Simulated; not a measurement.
# BeBr7, a composed functional: a self-consistent calculation at fixed positions

Program: an electronic-structure code (development build), plane waves with its own PAW datasets. The cell is a crystal's, with a point defect. It was generated, and needn't be a real material.

## Input

Lengths are in Å, energies in eV and positions fractional. Keys for the starting density, mixing and convergence are left out.

```yaml
crystal:
  lattice:
    - [-3.259282, -0.076606, 6.566286]
    - [-0.15794, -8.769153, 0.021024]
    - [3.200929, 0.055004, 2.159803]
  atoms:
    - { symbol: Be, position: [0.066169, 0.895973, 0.0637] }
    - { symbol: Br, position: [0.571562, 0.888401, 0.554151] }
    - { symbol: Br, position: [0.321352, 0.608645, 0.301402] }
    - { symbol: Br, position: [0.833413, 0.602647, 0.830846] }
    - { symbol: Br, position: [0.430643, 0.114246, 0.437324] }
    - { symbol: Br, position: [0.917746, 0.115397, 0.935787] }
    - { symbol: Br, position: [0.185422, 0.403687, 0.178249] }
    - { symbol: Br, position: [0.677241, 0.396983, 0.696752] }
kpoints:
  mp_grid: { grid: [3, 2, 5], shift: [0.0, 0.0, 0.5] }
magnetization:
  spin_polarized: false
scf:
  occupations: { method: fermi_dirac }
  lower_state_search: "off"
hamiltonian:
  pseudopotentials: { kind: paw }
  xc: { exchange: slater, correlation: vwn5 }
total_charge: -1
basis:
  ecutwfc: 420
```

## Result

- Free energy: -18941.7454 eV per cell, -2367.7182 eV per atom (its zero depends on the PAW datasets)
- Energy extrapolated to zero smearing: -18941.6802 eV per cell
- Valence electrons: 52
- k-points at the start of the run: 16
- Spin: not polarised

Electrons near each atom are the smooth valence density's integral over a sphere (radii in Å: Be 1.31, Br 1.40). The spheres may overlap, only waves up to 11 Å⁻¹ are summed, and the values aren't ionic charges.

| Atom | Electrons |
|---|---|
| Be 1 | 1.20 |
| Br 2 | 6.07 |
| Br 3 | 6.20 |
| Br 4 | 6.13 |
| Br 5 | 6.07 |
| Br 6 | 6.05 |
| Br 7 | 6.20 |
| Br 8 | 6.16 |

Long-wave Fourier components of the smooth valence density, as its integral over the cell times exp(-iG·r), in electrons:

| h k l | d, Å | Re | Im |
|---|---|---|---|
| 0 1 0 | 8.765 | -4.52 | -2.91 |
| 1 0 0 | 7.264 | -4.05 | 2.24 |
| 1 1 0 | 5.662 | -3.66 | -0.03 |
| 1 -1 0 | 5.527 | -2.55 | 3.84 |
| 0 2 0 | 4.382 | 7.17 | -4.01 |
| 0 0 1 | 3.826 | -1.85 | 1.09 |
| 1 2 0 | 3.794 | -1.65 | -3.14 |
| 1 -2 0 | 3.712 | 1.15 | 3.51 |
| 2 0 0 | 3.632 | -1.84 | 3.21 |
| 1 0 1 | 3.588 | -1.67 | 2.97 |
| 0 1 -1 | 3.547 | -2.84 | -2.54 |
| 0 1 1 | 3.467 | -2.95 | -0.82 |
| 2 1 0 | 3.385 | 10.6 | 0.88 |
| 1 -1 1 | 3.340 | 13.0 | 2.69 |

This state isn't known to be the ground state.
